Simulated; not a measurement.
# AlEr2H4, PBE: a self-consistent calculation at fixed positions

Program: an electronic-structure code (development build), plane waves with its own PAW datasets. The cell is a known structure type with other elements put in, at an estimated volume. It was generated, and needn't be a real material.

## Input

Lengths are in Å, energies in eV and positions fractional. Keys for the starting density, mixing and convergence are left out.

```yaml
crystal:
  lattice:
    - [0.0, 3.67158487, 0.0]
    - [3.67158487, 0.0, 0.0]
    - [1.83579194, 1.83579194, -6.18227363]
  atoms:
    - { symbol: Al, position: [0.0, 0.0, 0.0], spin: 0.0 }
    - { symbol: Er, position: [0.3513, 0.3513, 0.2974], spin: 3.0 }
    - { symbol: Er, position: [0.6487, 0.6487, 0.7026], spin: 3.0 }
    - { symbol: H, position: [0.1472, 0.1472, 0.7056], spin: 0.0 }
    - { symbol: H, position: [0.8528, 0.8528, 0.2944], spin: 0.0 }
    - { symbol: H, position: [0.5, 0.0, 0.0], spin: 0.0 }
    - { symbol: H, position: [0.0, 0.5, 0.0], spin: 0.0 }
kpoints:
  mp_grid: { grid: [5, 5, 3], shift: [0.5, 0.5, 0.0] }
magnetization:
  spin_polarized: true
scf:
  occupations: { method: fermi_dirac, width: 0.0118 }
hamiltonian:
  pseudopotentials: { kind: paw }
  xc: pbe
basis:
  ecutwfc: 420
```

## Result

- Free energy: -24775.9218 eV per cell, -3539.4174 eV per atom (its zero depends on the PAW datasets)
- Energy extrapolated to zero smearing: -24775.9171 eV per cell
- Valence electrons: 51
- k-points at the start of the run: 24
- Spin: collinear
- Total spin moment of the cell: about 4.5 μB

Electrons near each atom are the smooth valence density's integral over a sphere (radii in Å: Al 1.40, Er 1.40, H 0.66). The spheres may overlap, only waves up to 11 Å⁻¹ are summed, and the values aren't ionic charges. The spin moments are the program's own, from other spheres that don't overlap.

| Atom | Electrons | Spin moment, μB |
|---|---|---|
| Al 1 | 2.52 | -0.01 |
| Er 2 | 19.99 | 2.36 |
| Er 3 | 19.99 | 2.36 |
| H 4 | 0.64 | -0.01 |
| H 5 | 0.64 | -0.01 |
| H 6 | 0.68 | 0.00 |
| H 7 | 0.68 | 0.00 |

Long-wave Fourier components of the smooth valence density, as its integral over the cell times exp(-iG·r), in electrons:

| h k l | d, Å | Re | Im |
|---|---|---|---|
| 0 0 1 | 6.182 | -8.16 | 0.00 |
| 0 1 0 | 3.520 | -17.1 | 0.00 |
| 0 1 1 | 3.520 | -17.2 | 0.00 |
| 1 0 0 | 3.520 | -17.1 | 0.00 |
| 1 0 1 | 3.520 | -17.2 | 0.00 |
| 0 0 2 | 3.091 | -23.6 | 0.00 |
| 0 1 2 | 2.741 | 24.9 | 0.00 |
| 0 1 -1 | 2.741 | 24.9 | 0.00 |
| 1 0 2 | 2.741 | 24.9 | 0.00 |
| 1 0 -1 | 2.741 | 24.9 | 0.00 |
| 1 1 1 | 2.596 | 26.3 | 0.00 |
| 1 -1 0 | 2.596 | 26.4 | 0.00 |
| 1 1 0 | 2.394 | -8.47 | 0.00 |
| 1 1 2 | 2.394 | -8.43 | 0.00 |

This state isn't known to be the ground state. An open f shell has many self-consistent states, and a run often ends in a higher one.
